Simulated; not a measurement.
# Ce2MnN3, r2SCAN: a self-consistent calculation at fixed positions

Program: an electronic-structure code (development build), plane waves with its own PAW datasets. The cell matches entry 1005058 of the Crystallography Open Database, at 0.962 times its volume per atom.

## Input

Lengths are in Å, energies in eV and positions fractional. Keys for the starting density, mixing and convergence are left out.

```yaml
crystal:
  lattice:
    - [-1.850986, 1.70021954, 6.15035725]
    - [1.850986, -1.70021954, 6.15035725]
    - [1.850986, 1.70021954, -6.15035725]
  atoms:
    - { symbol: Ce, position: [0.35332, 0.35332, 0.0] }
    - { symbol: Ce, position: [0.64668, 0.64668, 0.0] }
    - { symbol: Mn, position: [0.0, 0.0, 0.0] }
    - { symbol: "N", position: [0.0, 0.5, 0.5] }
    - { symbol: "N", position: [0.1638, 0.1638, 0.0] }
    - { symbol: "N", position: [0.8362, 0.8362, 0.0] }
kpoints:
  mp_grid: { grid: [6, 5, 7], shift: [0.0, 0.0, 0.5] }
magnetization:
  spin_polarized: false
scf:
  occupations: { method: fermi_dirac }
  lower_state_search: standard
hamiltonian:
  pseudopotentials: { kind: paw }
  xc: r2scan
basis:
  ecutwfc: 500
```

## Result

- Free energy: -18245.7903 eV per cell, -3040.9651 eV per atom (its zero depends on the PAW datasets)
- Energy extrapolated to zero smearing: -18245.7186 eV per cell
- Valence electrons: 54
- k-points at the start of the run: 106
- Spin: not polarised

Electrons near each atom are the smooth valence density's integral over a sphere (radii in Å: Ce 1.40, Mn 1.40, N 1.02). The spheres may overlap, only waves up to 11 Å⁻¹ are summed, and the values aren't ionic charges.

| Atom | Electrons |
|---|---|
| Ce 1 | 9.50 |
| Ce 2 | 9.50 |
| Mn 3 | 15.63 |
| N 4 | 5.09 |
| N 5 | 4.92 |
| N 6 | 4.92 |

Long-wave Fourier components of the smooth valence density, as its integral over the cell times exp(-iG·r), in electrons:

| h k l | d, Å | Re | Im |
|---|---|---|---|
| 1 1 -1 | 6.150 | 8.83 | 0.00 |
| 1 0 -1 | 3.545 | 4.53 | 0.00 |
| 0 1 0 | 3.545 | 4.53 | 0.00 |
| 0 1 -1 | 3.277 | 12.0 | 0.00 |
| 1 0 0 | 3.277 | 12.0 | 0.00 |
| 2 2 -2 | 3.075 | 2.06 | 0.00 |
| 2 1 -2 | 2.748 | 7.34 | 0.00 |
| 1 2 -1 | 2.748 | 7.34 | 0.00 |
| 1 2 -2 | 2.617 | 12.8 | 0.00 |
| 2 1 -1 | 2.617 | 12.8 | 0.00 |
| 0 0 1 | 2.504 | 18.3 | 0.00 |
| 1 -1 0 | 2.504 | 18.3 | 0.00 |
| 1 1 -2 | 2.319 | 2.02 | 0.00 |
| 1 1 0 | 2.319 | 2.02 | 0.00 |

This state isn't known to be the ground state.
